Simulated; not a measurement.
# TeO2Pr2, r2SCAN: a self-consistent calculation at fixed positions

Program: an electronic-structure code (development build), plane waves with its own PAW datasets. The cell is a known structure type with other elements put in, at an estimated volume. It was generated, and needn't be a real material.

## Input

Lengths are in Å, energies in eV and positions fractional. Keys for the starting density, mixing and convergence are left out.

```yaml
crystal:
  lattice:
    - [0.0, 4.111676, 0.0]
    - [4.111676, 0.0, 0.0]
    - [2.055838, 2.055838, -6.513622]
  atoms:
    - { symbol: Te, position: [0.0, 0.0, 0.0] }
    - { symbol: O, position: [0.25, 0.75, 0.5] }
    - { symbol: O, position: [0.75, 0.25, 0.5] }
    - { symbol: Pr, position: [0.34045, 0.34045, 0.3191] }
    - { symbol: Pr, position: [0.65955, 0.65955, 0.6809] }
kpoints:
  mp_grid: { grid: [5, 5, 3], shift: [0.0, 0.0, 0.0] }
magnetization:
  spin_polarized: false
scf:
  occupations: { method: fermi_dirac, width: 0.0241 }
  lower_state_search: standard
hamiltonian:
  pseudopotentials: { kind: paw }
  xc: r2scan
basis:
  ecutwfc: 500
```

## Result

- Free energy: -22036.8574 eV per cell, -4407.3715 eV per atom (its zero depends on the PAW datasets)
- Energy extrapolated to zero smearing: -22036.8184 eV per cell
- Valence electrons: 54
- k-points at the start of the run: 24
- Spin: not polarised

Electrons near each atom are the smooth valence density's integral over a sphere (radii in Å: Te 1.40, O 0.95, Pr 1.40). The spheres may overlap, only waves up to 11 Å⁻¹ are summed, and the values aren't ionic charges.

| Atom | Electrons |
|---|---|
| Te 1 | 14.18 |
| O 2 | 5.72 |
| O 3 | 5.72 |
| Pr 4 | 10.39 |
| Pr 5 | 10.39 |

Long-wave Fourier components of the smooth valence density, as its integral over the cell times exp(-iG·r), in electrons:

| h k l | d, Å | Re | Im |
|---|---|---|---|
| 0 0 1 | 6.514 | -6.14 | 0.00 |
| 0 1 0 | 3.921 | 3.39 | 0.00 |
| 0 1 1 | 3.921 | 3.42 | 0.00 |
| 1 0 0 | 3.921 | 3.39 | 0.00 |
| 1 0 1 | 3.921 | 3.42 | 0.00 |
| 0 0 2 | 3.257 | 11.6 | 0.00 |
| 0 1 2 | 2.986 | 20.4 | 0.00 |
| 0 1 -1 | 2.986 | 20.4 | 0.00 |
| 1 0 2 | 2.986 | 20.4 | 0.00 |
| 1 0 -1 | 2.986 | 20.4 | 0.00 |
| 1 1 1 | 2.907 | 10.9 | 0.00 |
| 1 -1 0 | 2.907 | 10.9 | 0.00 |
| 1 1 0 | 2.655 | 12.8 | 0.00 |
| 1 1 2 | 2.655 | 12.7 | 0.00 |

This state isn't known to be the ground state.
